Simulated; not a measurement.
# Li2P2H4O4, a composed functional: a self-consistent calculation at fixed positions

Program: an electronic-structure code (development build), plane waves with its own PAW datasets. The cell is disordered. It was generated, and needn't be a real material.

## Input

Lengths are in Å, energies in eV and positions fractional. Keys for the starting density, mixing and convergence are left out.

```yaml
crystal:
  lattice:
    - [4.977605, -0.17201, -0.448044]
    - [1.047568, 5.150169, 0.189274]
    - [-0.216768, -0.10393, 6.23145]
  atoms:
    - { symbol: Li, position: [0.068631, 0.045765, 0.429602] }
    - { symbol: Li, position: [0.000363, 0.967507, 0.92334] }
    - { symbol: P, position: [0.514822, 0.582214, 0.899875] }
    - { symbol: P, position: [0.509049, 0.14391, 0.169289] }
    - { symbol: H, position: [0.076789, 0.403592, 0.967659] }
    - { symbol: H, position: [0.863637, 0.338604, 0.127956] }
    - { symbol: H, position: [0.539882, 0.699131, 0.425165] }
    - { symbol: H, position: [0.777074, 0.789411, 0.595108] }
    - { symbol: O, position: [0.248375, 0.596961, 0.211043] }
    - { symbol: O, position: [0.226168, 0.548387, 0.550824] }
    - { symbol: O, position: [0.887413, 0.422715, 0.682538] }
    - { symbol: O, position: [0.801021, 0.700073, 0.228165] }
kpoints:
  mp_grid: { grid: [4, 4, 3], shift: [0.5, 0.0, 0.5] }
magnetization:
  spin_polarized: false
scf:
  occupations: { method: fermi_dirac, width: 0.011 }
  lower_state_search: "off"
hamiltonian:
  pseudopotentials: { kind: paw }
  xc: { exchange: r2scan, correlation: pbe }
basis:
  ecutwfc: 500
```

## Result

- Free energy: -4244.5687 eV per cell, -353.7141 eV per atom (its zero depends on the PAW datasets)
- Energy extrapolated to zero smearing: -4244.5676 eV per cell
- Valence electrons: 44
- k-points at the start of the run: 24
- Spin: not polarised

Electrons near each atom are the smooth valence density's integral over a sphere (radii in Å: Li 1.40, P 1.39, H 0.66, O 0.95). The spheres may overlap, only waves up to 11 Å⁻¹ are summed, and the values aren't ionic charges.

| Atom | Electrons |
|---|---|
| Li 1 | 2.24 |
| Li 2 | 2.28 |
| P 3 | 3.68 |
| P 4 | 3.81 |
| H 5 | 0.41 |
| H 6 | 0.46 |
| H 7 | 0.37 |
| H 8 | 0.45 |
| O 9 | 5.28 |
| O 10 | 5.25 |
| O 11 | 5.28 |
| O 12 | 5.32 |

Long-wave Fourier components of the smooth valence density, as its integral over the cell times exp(-iG·r), in electrons:

| h k l | d, Å | Re | Im |
|---|---|---|---|
| 0 0 1 | 6.185 | -0.77 | -5.55 |
| 0 1 0 | 5.187 | -13.8 | 6.55 |
| 1 0 0 | 4.895 | 5.01 | -1.22 |
| 1 0 -1 | 4.101 | -2.20 | -0.05 |
| 0 1 1 | 4.041 | 9.34 | -2.59 |
| 0 1 -1 | 3.911 | -2.36 | 2.13 |
| 1 1 0 | 3.893 | -0.38 | 3.13 |
| 1 0 1 | 3.621 | -5.15 | 5.87 |
| 1 1 -1 | 3.414 | -5.88 | -2.98 |
| 1 -1 0 | 3.300 | -1.46 | 3.93 |
| 1 1 1 | 3.187 | 7.59 | 1.51 |
| 0 0 2 | 3.092 | -4.71 | -6.83 |
| 1 -1 -1 | 3.050 | 3.49 | 0.26 |
| 1 -1 1 | 2.790 | 1.87 | -5.95 |

This state isn't known to be the ground state.
